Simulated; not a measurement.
# YbSi4HoCr2, r2SCAN: a self-consistent calculation at fixed positions

Program: an electronic-structure code (development build), plane waves with its own PAW datasets. The cell is a stack of two films. It was generated, and needn't be a real material.

## Input

Lengths are in Å, energies in eV and positions fractional. Keys for the starting density, mixing and convergence are left out.

```yaml
crystal:
  lattice:
    - [3.753301, -0.025722, 0.015042]
    - [-0.026831, 3.924686, 0.011415]
    - [0.035078, 0.02552, 8.772965]
  atoms:
    - { symbol: Yb, position: [0.892399, 0.668886, 0.063388] }
    - { symbol: Si, position: [0.392688, 0.169652, 0.186277] }
    - { symbol: Si, position: [0.906235, 0.18209, 0.3063] }
    - { symbol: Si, position: [0.393565, 0.539741, 0.891819] }
    - { symbol: Si, position: [0.396114, 0.554509, 0.620612] }
    - { symbol: Ho, position: [0.912153, 0.044574, 0.759374] }
    - { symbol: Cr, position: [0.406455, 0.042676, 0.460929] }
    - { symbol: Cr, position: [0.920357, 0.543735, 0.460608] }
kpoints:
  mp_grid: { grid: [5, 5, 2], shift: [0.5, 0.0, 0.5] }
magnetization:
  spin_polarized: false
scf:
  occupations: { method: fermi_dirac }
  lower_state_search: standard
hamiltonian:
  pseudopotentials: { kind: paw }
  xc: r2scan
basis:
  ecutwfc: 500
```

## Result

- Free energy: -34453.1640 eV per cell, -4306.6455 eV per atom (its zero depends on the PAW datasets)
- Energy extrapolated to zero smearing: -34452.8765 eV per cell
- Valence electrons: 89
- k-points at the start of the run: 25
- Spin: not polarised

Electrons near each atom are the smooth valence density's integral over a sphere (radii in Å: Yb 1.40, Si 1.40, Ho 1.40, Cr 1.40). The spheres may overlap, only waves up to 11 Å⁻¹ are summed, and the values aren't ionic charges.

| Atom | Electrons |
|---|---|
| Yb 1 | 22.46 |
| Si 2 | 3.83 |
| Si 3 | 4.70 |
| Si 4 | 3.74 |
| Si 5 | 3.95 |
| Ho 6 | 19.03 |
| Cr 7 | 13.79 |
| Cr 8 | 13.96 |

Long-wave Fourier components of the smooth valence density, as its integral over the cell times exp(-iG·r), in electrons:

| h k l | d, Å | Re | Im |
|---|---|---|---|
| 0 0 1 | 8.773 | -3.32 | 2.51 |
| 0 0 2 | 4.386 | 14.7 | -1.41 |
| 0 1 0 | 3.924 | 3.86 | 9.81 |
| 1 0 0 | 3.753 | 25.3 | 16.5 |
| 0 1 1 | 3.590 | -0.61 | 28.7 |
| 0 1 -1 | 3.574 | -14.3 | -0.16 |
| 1 0 1 | 3.461 | 9.57 | 16.0 |
| 1 0 -1 | 3.440 | 14.4 | 5.28 |
| 0 1 2 | 2.933 | -8.59 | 22.0 |
| 0 0 3 | 2.924 | -9.95 | -37.9 |
| 0 1 -2 | 2.916 | -29.8 | 8.06 |
| 1 0 2 | 2.863 | 3.45 | -6.91 |
| 1 0 -2 | 2.840 | -8.18 | 5.62 |
| 1 -1 0 | 2.731 | -0.20 | -17.4 |

This state isn't known to be the ground state.
